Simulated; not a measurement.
# Sc3O, a composed functional: a self-consistent calculation at fixed positions

Program: an electronic-structure code (development build), plane waves with its own PAW datasets. The system is an isolated atom, molecule or cluster in a periodic box.

## Input

Lengths are in Å, energies in eV and positions fractional. Keys for the starting density, mixing and convergence are left out.

```yaml
crystal:
  lattice:
    - [13.279277, 0.0, 0.0]
    - [0.0, 13.051816, 0.0]
    - [0.0, 0.0, 11.783433]
  atoms:
    - { symbol: Sc, position: [0.384413186, 0.590814919, 0.488097665] }
    - { symbol: O, position: [0.507518641, 0.50785345, 0.566787614] }
    - { symbol: Sc, position: [0.501165912, 0.391112572, 0.433212386] }
    - { symbol: Sc, position: [0.615586814, 0.608887428, 0.484842447] }
kpoints:
  mp_grid: { grid: [1, 1, 1], shift: [0.0, 0.0, 0.0] }
magnetization:
  spin_polarized: true
scf:
  occupations: { method: gaussian, width: 0.0394 }
hamiltonian:
  pseudopotentials: { kind: paw }
  xc:
    exchange: { pbe: { weight: 1.0, kappa: 1.023, mu: 0.1428 } }
    correlation: pbesol
basis:
  ecutwfc: 420
```

## Result

- Free energy: -6911.0820 eV per cell, -1727.7705 eV per atom (its zero depends on the PAW datasets)
- Energy extrapolated to zero smearing: -6911.0820 eV per cell
- Valence electrons: 39
- k-points at the start of the run: 1
- Spin: collinear
- Total spin moment of the cell: about 1.0 μB

Electrons near each atom are the smooth valence density's integral over a sphere (radii in Å: Sc 1.40, O 0.95). The spheres may overlap, only waves up to 11 Å⁻¹ are summed, and the values aren't ionic charges. The spin moments are the program's own, from other spheres that don't overlap.

| Atom | Electrons | Spin moment, μB |
|---|---|---|
| Sc 1 | 9.39 | 0.34 |
| O 2 | 5.56 | -0.03 |
| Sc 3 | 9.35 | 0.34 |
| Sc 4 | 9.36 | 0.33 |

Long-wave Fourier components of the smooth valence density, as its integral over the cell times exp(-iG·r), in electrons:

| h k l | d, Å | Re | Im |
|---|---|---|---|
| 1 0 0 | 13.279 | -32.3 | 0.36 |
| 0 1 0 | 13.052 | -31.2 | 5.95 |
| 0 0 1 | 11.783 | -35.7 | -3.60 |
| 1 1 0 | 9.308 | 25.5 | -2.78 |
| 1 -1 0 | 9.308 | 26.6 | 2.96 |
| 1 0 1 | 8.814 | 29.6 | 2.68 |
| 1 0 -1 | 8.814 | 29.5 | -3.26 |
| 0 1 1 | 8.746 | 27.0 | -3.94 |
| 0 1 -1 | 8.746 | 30.3 | -8.36 |
| 1 1 1 | 7.304 | -21.5 | 1.44 |
| 1 1 -1 | 7.304 | -25.1 | 4.69 |
| 1 -1 1 | 7.304 | -26.2 | -5.14 |
| 1 -1 -1 | 7.304 | -22.6 | -1.52 |
| 2 0 0 | 6.640 | 17.6 | -0.66 |

This state isn't known to be the ground state.
